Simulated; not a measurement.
# Rb2SeBr6, r2SCANh: a self-consistent calculation at fixed positions

Program: an electronic-structure code (development build), plane waves with its own PAW datasets. The cell is a known structure type with other elements put in, at an estimated volume. It was generated, and needn't be a real material.

## Input

Lengths are in Å, energies in eV and positions fractional. Keys for the starting density, mixing and convergence are left out.

```yaml
crystal:
  lattice:
    - [0.0, 5.319005, 5.319005]
    - [5.319005, 0.0, 5.319005]
    - [5.319005, 5.319005, 0.0]
  atoms:
    - { symbol: Rb, position: [0.25, 0.25, 0.25] }
    - { symbol: Rb, position: [0.75, 0.75, 0.75] }
    - { symbol: Se, position: [0.0, 0.0, 0.0] }
    - { symbol: Br, position: [0.755, 0.245, 0.245] }
    - { symbol: Br, position: [0.245, 0.755, 0.245] }
    - { symbol: Br, position: [0.245, 0.755, 0.755] }
    - { symbol: Br, position: [0.755, 0.245, 0.755] }
    - { symbol: Br, position: [0.245, 0.245, 0.755] }
    - { symbol: Br, position: [0.755, 0.755, 0.245] }
kpoints:
  mp_grid: { grid: [2, 2, 2], shift: [0, 0, 0] }
magnetization:
  spin_polarized: false
scf:
  occupations: { method: fermi_dirac }
hamiltonian:
  pseudopotentials: { kind: paw }
  xc: r2scanh
basis:
  ecutwfc: 500
```

## Result

The hybrid ran on the mesh above. Its free energy and density were then corrected to a 3×3×3 mesh, by adding the change that an r2SCAN run showed between the two meshes.

- Free energy: -28798.6528 eV per cell, -3199.8503 eV per atom (its zero depends on the PAW datasets)
- Valence electrons: 76
- k-points at the start of the run: 3
- Spin: not polarised

Electrons near each atom are the smooth valence density's integral over a sphere (radii in Å: Rb 1.40, Se 1.40, Br 1.40). The spheres may overlap, only waves up to 11 Å⁻¹ are summed, and the values aren't ionic charges.

| Atom | Electrons |
|---|---|
| Rb 1 | 7.44 |
| Rb 2 | 7.44 |
| Se 3 | 14.65 |
| Br 4 | 6.04 |
| Br 5 | 6.04 |
| Br 6 | 6.04 |
| Br 7 | 6.04 |
| Br 8 | 6.04 |
| Br 9 | 6.04 |

Long-wave Fourier components of the smooth valence density, as its integral over the cell times exp(-iG·r), in electrons:

| h k l | d, Å | Re | Im |
|---|---|---|---|
| 0 0 1 | 6.142 | 15.2 | 0.00 |
| 0 1 0 | 6.142 | 15.2 | 0.00 |
| 1 0 0 | 6.142 | 15.2 | 0.00 |
| 1 1 1 | 6.142 | 15.2 | 0.00 |
| 0 1 1 | 5.319 | 10.9 | 0.00 |
| 1 0 1 | 5.319 | 10.9 | 0.00 |
| 1 1 0 | 5.319 | 10.9 | 0.00 |
| 0 1 -1 | 3.761 | 14.4 | 0.00 |
| 1 0 -1 | 3.761 | 14.4 | 0.00 |
| 1 1 2 | 3.761 | 14.4 | 0.00 |
| 1 2 1 | 3.761 | 14.4 | 0.00 |
| 1 -1 0 | 3.761 | 14.4 | 0.00 |
| 2 1 1 | 3.761 | 14.4 | 0.00 |
| 0 1 2 | 3.208 | 10.9 | 0.00 |

This state isn't known to be the ground state.
